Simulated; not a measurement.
# Fe2PrSn2, PBE +U with spin-orbit coupling: a self-consistent calculation at fixed positions

Program: an electronic-structure code (development build), plane waves with its own PAW datasets. The cell is a known structure type with other elements put in, at an estimated volume. It was generated, and needn't be a real material.

## Input

Lengths are in Å, energies in eV and positions fractional. Keys for the starting density, mixing and convergence are left out.

```yaml
crystal:
  lattice:
    - [0.0, 4.282479, 0.0]
    - [4.282479, 0.0, 0.0]
    - [2.14124, 2.14124, -5.565639]
  atoms:
    - { symbol: Fe, position: [0.75, 0.25, 0.5] }
    - { symbol: Fe, position: [0.25, 0.75, 0.5] }
    - { symbol: Pr, position: [0.0, 0.0, 0.0] }
    - { symbol: Sn, position: [0.378, 0.378, 0.244] }
    - { symbol: Sn, position: [0.622, 0.622, 0.756] }
kpoints:
  mp_grid: { grid: [5, 5, 3], shift: [0.5, 0.5, 0.5] }
magnetization:
  noncollinear: true
  spin_orbit: true
scf:
  occupations: { method: fermi_dirac }
hamiltonian:
  pseudopotentials: { kind: paw_fr }
  xc: pbe
  hubbard:
    projectors: all-electron-ortho-atomic
    sites: [{ species: Fe, l: d, u: 6.57, j: 0.72 }]
basis:
  ecutwfc: 420
```

## Result

- Free energy: -27945.7841 eV per cell, -5589.1568 eV per atom (its zero depends on the PAW datasets)
- Energy extrapolated to zero smearing: -27945.5720 eV per cell
- Valence electrons: 73
- k-points at the start of the run: 38 (the crystal's symmetry wasn't imposed)
- Spin: spinor wavefunctions, with every site's spin moment under 0.01 μB

Electrons near each atom are the smooth valence density's integral over a sphere (radii in Å: Fe 1.40, Pr 1.40, Sn 1.40). The spheres may overlap, only waves up to 11 Å⁻¹ are summed, and the values aren't ionic charges.

| Atom | Electrons |
|---|---|
| Fe 1 | 15.62 |
| Fe 2 | 15.63 |
| Pr 3 | 10.37 |
| Sn 4 | 12.59 |
| Sn 5 | 12.60 |

Eigenvalues of the Hubbard occupation matrices (spin and orbital together):

- Fe 1 3d: 0.07 0.07 0.56 0.56 0.93 0.93 0.94 0.94 0.95 0.95
- Fe 2 3d: 0.06 0.06 0.58 0.58 0.93 0.93 0.94 0.94 0.94 0.94

Long-wave Fourier components of the smooth valence density, as its integral over the cell times exp(-iG·r), in electrons:

| h k l | d, Å | Re | Im |
|---|---|---|---|
| 0 0 1 | 5.566 | -18.1 | 0.00 |
| 0 1 1 | 3.997 | -6.72 | 0.00 |
| 1 0 1 | 3.997 | -6.72 | 0.00 |
| 0 1 0 | 3.997 | -6.72 | 0.00 |
| 1 0 0 | 3.997 | -6.72 | 0.00 |
| 1 -1 0 | 3.028 | -1.05 | 0.00 |
| 1 1 1 | 3.028 | -1.05 | 0.00 |
| 0 1 2 | 2.804 | 15.2 | 0.02 |
| 1 0 2 | 2.804 | 15.2 | -0.03 |
| 0 1 -1 | 2.804 | 15.2 | -0.02 |
| 1 0 -1 | 2.804 | 15.2 | 0.02 |
| 0 0 2 | 2.783 | 11.6 | 0.00 |
| 1 1 2 | 2.660 | 26.4 | 0.00 |
| 1 -1 1 | 2.660 | 26.4 | 0.01 |

A later search on this cell and these settings reached a state 1112 meV per atom lower, so the state above isn't the ground state. An open f shell has many self-consistent states, and a run often ends in a higher one.
